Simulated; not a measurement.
# N3O6CdSb, PBE: a self-consistent calculation at fixed positions

Program: an electronic-structure code (development build), plane waves with its own PAW datasets. The cell is a known structure type with other elements put in, then strained and with its atoms displaced. It was generated, and needn't be a real material.

## Input

Lengths are in Å, energies in eV and positions fractional. Keys for the starting density, mixing and convergence are left out.

```yaml
crystal:
  lattice:
    - [3.666577, 2.00202, 3.037273]
    - [-3.533818, 2.023886, 2.858253]
    - [0.085315, -4.076766, 2.983914]
  atoms:
    - { symbol: "N", position: [0.038482, 0.082066, 0.48686] }
    - { symbol: "N", position: [0.48806, 0.032405, 0.086942] }
    - { symbol: "N", position: [0.08755, 0.476789, 0.040774] }
    - { symbol: O, position: [0.868294, 0.004939, 0.611342] }
    - { symbol: O, position: [0.605762, 0.862129, 0.020951] }
    - { symbol: O, position: [0.996131, 0.609149, 0.874763] }
    - { symbol: Cd, position: [0.020136, 0.018464, 0.023706] }
    - { symbol: O, position: [0.248216, 0.07234, 0.569392] }
    - { symbol: O, position: [0.565676, 0.241052, 0.080107] }
    - { symbol: O, position: [0.083705, 0.575494, 0.243496] }
    - { symbol: Sb, position: [0.557959, 0.548669, 0.548635] }
kpoints:
  mp_grid: { grid: [4, 4, 4], shift: [0.0, 0.5, 0.5] }
magnetization:
  spin_polarized: false
scf:
  occupations: { method: fermi_dirac }
  lower_state_search: "off"
hamiltonian:
  pseudopotentials: { kind: paw }
  xc: pbe
basis:
  ecutwfc: 420
```

## Result

- Free energy: -19276.1141 eV per cell, -1752.3740 eV per atom (its zero depends on the PAW datasets)
- Energy extrapolated to zero smearing: -19276.0233 eV per cell
- Valence electrons: 86
- k-points at the start of the run: 32
- Spin: not polarised

Electrons near each atom are the smooth valence density's integral over a sphere (radii in Å: N 1.02, O 0.95, Cd 1.40, Sb 1.40). The spheres may overlap, only waves up to 11 Å⁻¹ are summed, and the values aren't ionic charges.

| Atom | Electrons |
|---|---|
| N 1 | 6.94 |
| N 2 | 7.43 |
| N 3 | 6.86 |
| O 4 | 6.32 |
| O 5 | 6.43 |
| O 6 | 6.18 |
| Cd 7 | 18.90 |
| O 8 | 6.13 |
| O 9 | 6.34 |
| O 10 | 6.26 |
| Sb 11 | 12.70 |

Long-wave Fourier components of the smooth valence density, as its integral over the cell times exp(-iG·r), in electrons:

| h k l | d, Å | Re | Im |
|---|---|---|---|
| 1 0 0 | 5.159 | 13.8 | -0.01 |
| 0 0 1 | 5.047 | 14.0 | -1.70 |
| 0 1 0 | 4.975 | 14.1 | 0.10 |
| 1 0 1 | 3.695 | 10.1 | -0.58 |
| 1 -1 0 | 3.597 | 16.8 | -1.54 |
| 1 1 0 | 3.566 | 9.91 | -0.93 |
| 0 1 -1 | 3.544 | 15.8 | 0.02 |
| 0 1 1 | 3.542 | 10.4 | -0.65 |
| 1 0 -1 | 3.527 | 16.8 | 0.07 |
| 1 -1 1 | 2.976 | -10.2 | 8.60 |
| 1 1 1 | 2.957 | -2.76 | 14.5 |
| 1 -1 -1 | 2.885 | -11.2 | -7.22 |
| 1 1 -1 | 2.870 | -11.4 | 8.05 |
| 2 0 0 | 2.580 | 28.8 | -17.3 |

This state isn't known to be the ground state.
